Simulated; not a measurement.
# Sc2Mo3, r2SCANh: a self-consistent calculation at fixed positions

Program: an electronic-structure code (development build), plane waves with its own PAW datasets. The cell is a crystal's, with a point defect. It was generated, and needn't be a real material.

## Input

Lengths are in Å, energies in eV and positions fractional. Keys for the starting density, mixing and convergence are left out.

```yaml
crystal:
  lattice:
    - [3.875201, 0.009561, 0.021213]
    - [1.919933, -7.129329, 0.025681]
    - [-0.020824, 0.008008, -3.832538]
  atoms:
    - { symbol: Sc, position: [0.15026, 0.792045, 0.770164] }
    - { symbol: Sc, position: [0.871436, 0.173656, 0.26371] }
    - { symbol: Mo, position: [0.460526, 0.099886, 0.769415], spin: 2.0 }
    - { symbol: Mo, position: [0.508743, 0.861673, 0.256178], spin: 2.0 }
    - { symbol: Mo, position: [0.227764, 0.511479, 0.226144], spin: 2.0 }
kpoints:
  mp_grid: { grid: [5, 3, 5], shift: [0, 0, 0] }
magnetization:
  spin_polarized: true
scf:
  occupations: { method: gaussian, width: 0.0401 }
hamiltonian:
  pseudopotentials: { kind: paw }
  xc: r2scanh
basis:
  ecutwfc: 500
```

## Result

- Free energy: -19176.0278 eV per cell, -3835.2056 eV per atom (its zero depends on the PAW datasets)
- Energy extrapolated to zero smearing: -19176.0278 eV per cell
- Valence electrons: 64
- k-points at the start of the run: 38
- Spin: collinear
- Total spin moment of the cell: about 2.3 μB

Electrons near each atom are the smooth valence density's integral over a sphere (radii in Å: Sc 1.40, Mo 1.40). The spheres may overlap, only waves up to 11 Å⁻¹ are summed, and the values aren't ionic charges. The spin moments are the program's own, from other spheres that don't overlap.

| Atom | Electrons | Spin moment, μB |
|---|---|---|
| Sc 1 | 9.95 | -0.06 |
| Sc 2 | 9.71 | -0.05 |
| Mo 3 | 12.83 | -0.10 |
| Mo 4 | 12.90 | -0.58 |
| Mo 5 | 12.31 | 2.58 |

Long-wave Fourier components of the smooth valence density, as its integral over the cell times exp(-iG·r), in electrons:

| h k l | d, Å | Re | Im |
|---|---|---|---|
| 0 1 0 | 7.134 | 12.8 | 3.90 |
| 0 0 1 | 3.832 | 2.58 | -9.46 |
| 1 0 0 | 3.744 | -7.73 | -11.7 |
| 1 1 0 | 3.735 | -1.68 | 6.46 |
| 0 2 0 | 3.567 | 0.02 | -3.23 |
| 0 1 -1 | 3.382 | -0.28 | -7.83 |
| 0 1 1 | 3.370 | -1.10 | 9.01 |
| 1 -1 0 | 3.011 | -17.3 | 8.73 |
| 1 2 0 | 2.997 | -2.69 | -8.62 |
| 1 0 -1 | 2.691 | -4.19 | -0.92 |
| 1 1 -1 | 2.690 | 3.69 | 3.19 |
| 1 0 1 | 2.666 | 3.50 | -3.38 |
| 1 1 1 | 2.659 | -4.52 | 0.59 |
| 0 2 -1 | 2.617 | -3.32 | 4.35 |

This state isn't known to be the ground state.
